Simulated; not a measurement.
# Na5SRuO2, a composed functional: a self-consistent calculation at fixed positions

Program: an electronic-structure code (development build), plane waves with its own PAW datasets. The cell is a known structure type with other elements put in, at an estimated volume. It was generated, and needn't be a real material.

## Input

Lengths are in Å, energies in eV and positions fractional. Keys for the starting density, mixing and convergence are left out.

```yaml
crystal:
  lattice:
    - [4.616722, 0.0, 0.0]
    - [0.0, 4.616722, 0.0]
    - [0.0, 0.0, 8.088828]
  atoms:
    - { symbol: Na, position: [0.0, 0.0, 0.5] }
    - { symbol: S, position: [0.5, 0.5, 0.5] }
    - { symbol: Na, position: [0.0, 0.5, 0.2558] }
    - { symbol: Na, position: [0.5, 0.0, 0.2558] }
    - { symbol: Na, position: [0.0, 0.5, 0.7442] }
    - { symbol: Na, position: [0.5, 0.0, 0.7442] }
    - { symbol: Ru, position: [0.0, 0.0, 0.0] }
    - { symbol: O, position: [0.0, 0.0, 0.2187] }
    - { symbol: O, position: [0.0, 0.0, 0.7813] }
kpoints:
  mp_grid: { grid: [4, 4, 3], shift: [0.5, 0.5, 0.5] }
magnetization:
  spin_polarized: false
scf:
  occupations: { method: fermi_dirac }
  lower_state_search: "off"
hamiltonian:
  pseudopotentials: { kind: paw }
  xc: { exchange: r2scan, correlation: pbesol }
basis:
  ecutwfc: 500
```

## Result

- Free energy: -15402.8016 eV per cell, -1711.4224 eV per atom (its zero depends on the PAW datasets)
- Energy extrapolated to zero smearing: -15402.6910 eV per cell
- Valence electrons: 79
- k-points at the start of the run: 6
- Spin: not polarised

Electrons near each atom are the smooth valence density's integral over a sphere (radii in Å: Na 1.40, S 1.32, Ru 1.40, O 0.95). The spheres may overlap, only waves up to 11 Å⁻¹ are summed, and the values aren't ionic charges.

| Atom | Electrons |
|---|---|
| Na 1 | 8.35 |
| S 2 | 5.28 |
| Na 3 | 8.34 |
| Na 4 | 8.34 |
| Na 5 | 8.34 |
| Na 6 | 8.34 |
| Ru 7 | 15.93 |
| O 8 | 5.82 |
| O 9 | 5.82 |

Long-wave Fourier components of the smooth valence density, as its integral over the cell times exp(-iG·r), in electrons:

| h k l | d, Å | Re | Im |
|---|---|---|---|
| 0 0 1 | 8.089 | 2.07 | 0.00 |
| 0 1 0 | 4.617 | 26.7 | 0.00 |
| 1 0 0 | 4.617 | 26.7 | 0.00 |
| 0 0 2 | 4.044 | -15.5 | 0.00 |
| 0 1 1 | 4.010 | 10.5 | 0.00 |
| 0 1 -1 | 4.010 | 10.5 | 0.00 |
| 1 0 1 | 4.010 | 10.5 | 0.00 |
| 1 0 -1 | 4.010 | 10.5 | 0.00 |
| 1 1 0 | 3.264 | 2.15 | 0.00 |
| 1 -1 0 | 3.264 | 2.15 | 0.00 |
| 0 1 2 | 3.042 | 5.15 | 0.00 |
| 0 1 -2 | 3.042 | 5.15 | 0.00 |
| 1 0 2 | 3.042 | 5.15 | 0.00 |
| 1 0 -2 | 3.042 | 5.15 | 0.00 |

This state isn't known to be the ground state.
